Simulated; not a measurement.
# GeAg2S4Ba, PBE: a self-consistent calculation at fixed positions

Program: an electronic-structure code (development build), plane waves with its own PAW datasets. The cell is a slab in vacuum. It was generated, and needn't be a real material.

## Input

Lengths are in Å, energies in eV and positions fractional. Keys for the starting density, mixing and convergence are left out.

```yaml
crystal:
  lattice:
    - [9.730602, 0.0, 0.0]
    - [-0.004848, 6.245972, 0.0]
    - [0.0, 0.0, 19.07380944]
  atoms:
    - { symbol: Ge, position: [0.325268, 0.857104, 0.47520295] }
    - { symbol: Ag, position: [0.07615, 0.379888, 0.47847816] }
    - { symbol: Ag, position: [0.57642, 0.364177, 0.47619141] }
    - { symbol: S, position: [0.329741, 0.192435, 0.48683538] }
    - { symbol: S, position: [0.508639, 0.718597, 0.52255222] }
    - { symbol: S, position: [0.820347, 0.34483, 0.51971625] }
    - { symbol: S, position: [0.130503, 0.735101, 0.52807104] }
    - { symbol: Ba, position: [0.83936, 0.860698, 0.47192896] }
kpoints:
  mp_grid: { grid: [2, 3, 1], shift: [0.5, 0.5, 0.0] }
magnetization:
  spin_polarized: false
scf:
  occupations: { method: fermi_dirac }
hamiltonian:
  pseudopotentials: { kind: paw }
  xc: pbe
basis:
  ecutwfc: 420
```

## Result

- Free energy: -29036.2974 eV per cell, -3629.5372 eV per atom (its zero depends on the PAW datasets)
- Energy extrapolated to zero smearing: -29036.2653 eV per cell
- Valence electrons: 86
- k-points at the start of the run: 3
- Spin: not polarised

Electrons near each atom are the smooth valence density's integral over a sphere (radii in Å: Ge 1.40, Ag 1.40, S 1.32, Ba 1.40). The spheres may overlap, only waves up to 11 Å⁻¹ are summed, and the values aren't ionic charges.

| Atom | Electrons |
|---|---|
| Ge 1 | 13.22 |
| Ag 2 | 17.94 |
| Ag 3 | 17.98 |
| S 4 | 5.33 |
| S 5 | 5.30 |
| S 6 | 5.20 |
| S 7 | 5.27 |
| Ba 8 | 7.30 |

Long-wave Fourier components of the smooth valence density, as its integral over the cell times exp(-iG·r), in electrons:

| h k l | d, Å | Re | Im |
|---|---|---|---|
| 0 0 1 | 19.074 | -83.7 | -6.83 |
| 1 0 0 | 9.731 | -3.54 | -8.18 |
| 0 0 2 | 9.537 | 77.3 | 13.1 |
| 1 0 1 | 8.668 | 2.65 | 8.89 |
| 1 0 -1 | 8.668 | 4.37 | 7.27 |
| 1 0 2 | 6.811 | -1.69 | -9.36 |
| 1 0 -2 | 6.811 | -5.12 | -6.23 |
| 0 0 3 | 6.358 | -67.6 | -18.4 |
| 0 1 0 | 6.246 | -13.9 | -8.47 |
| 0 1 1 | 5.936 | 11.2 | 9.12 |
| 0 1 -1 | 5.936 | 16.2 | 7.77 |
| 1 0 3 | 5.322 | 0.65 | 9.54 |
| 1 0 -3 | 5.322 | 5.78 | 5.11 |
| 1 -1 0 | 5.258 | -11.2 | -4.61 |

This state isn't known to be the ground state.
